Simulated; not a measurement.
# C4AgY2, PBE: a self-consistent calculation at fixed positions

Program: an electronic-structure code (development build), plane waves with its own PAW datasets. The cell is a crystal's, with a point defect. It was generated, and needn't be a real material.

## Input

Lengths are in Å, energies in eV and positions fractional. Keys for the starting density, mixing and convergence are left out.

```yaml
crystal:
  lattice:
    - [2.458138, 2.643257, 0.00548]
    - [2.428328, -2.613765, 0.019794]
    - [-0.046314, 0.02595, -8.880186]
  atoms:
    - { symbol: C, position: [0.285354, 0.22104, 0.992719] }
    - { symbol: C, position: [0.754061, 0.738949, 0.997225] }
    - { symbol: Ag, position: [0.735072, 0.749168, 0.501247] }
    - { symbol: "Y", position: [0.247584, 0.79214, 0.749959] }
    - { symbol: "Y", position: [0.753779, 0.210959, 0.226042] }
    - { symbol: C, position: [0.243234, 0.72236, 0.356438] }
    - { symbol: C, position: [0.730337, 0.244379, 0.655548] }
kpoints:
  mp_grid: { grid: [5, 5, 2], shift: [0.0, 0.5, 0.0] }
magnetization:
  spin_polarized: false
scf:
  occupations: { method: fermi_dirac }
  lower_state_search: "off"
hamiltonian:
  pseudopotentials: { kind: paw }
  xc: pbe
basis:
  ecutwfc: 420
```

## Result

- Free energy: -16280.9993 eV per cell, -2325.8570 eV per atom (its zero depends on the PAW datasets)
- Energy extrapolated to zero smearing: -16280.9055 eV per cell
- Valence electrons: 57
- k-points at the start of the run: 26
- Spin: not polarised

Electrons near each atom are the smooth valence density's integral over a sphere (radii in Å: C 1.06, Ag 1.40, Y 1.40). The spheres may overlap, only waves up to 11 Å⁻¹ are summed, and the values aren't ionic charges.

| Atom | Electrons |
|---|---|
| C 1 | 3.16 |
| C 2 | 3.16 |
| Ag 3 | 18.39 |
| Y 4 | 8.89 |
| Y 5 | 8.81 |
| C 6 | 3.41 |
| C 7 | 3.46 |

Long-wave Fourier components of the smooth valence density, as its integral over the cell times exp(-iG·r), in electrons:

| h k l | d, Å | Re | Im |
|---|---|---|---|
| 0 0 1 | 8.880 | -13.4 | 0.68 |
| 0 0 2 | 4.440 | 5.18 | -1.95 |
| 1 0 0 | 3.600 | -1.83 | 14.0 |
| 0 1 0 | 3.558 | 3.03 | 13.9 |
| 1 0 -1 | 3.341 | -6.53 | -11.8 |
| 1 0 1 | 3.332 | 8.31 | -12.7 |
| 0 1 -1 | 3.316 | 7.85 | -14.9 |
| 0 1 1 | 3.290 | -6.21 | -13.7 |
| 0 0 3 | 2.960 | -6.02 | -0.35 |
| 1 0 -2 | 2.801 | -7.32 | 11.5 |
| 0 1 -2 | 2.792 | 2.86 | 12.8 |
| 1 0 2 | 2.791 | 4.09 | 12.1 |
| 0 1 2 | 2.761 | -7.06 | 11.2 |
| 1 -1 0 | 2.628 | 2.50 | 0.10 |

This state isn't known to be the ground state.
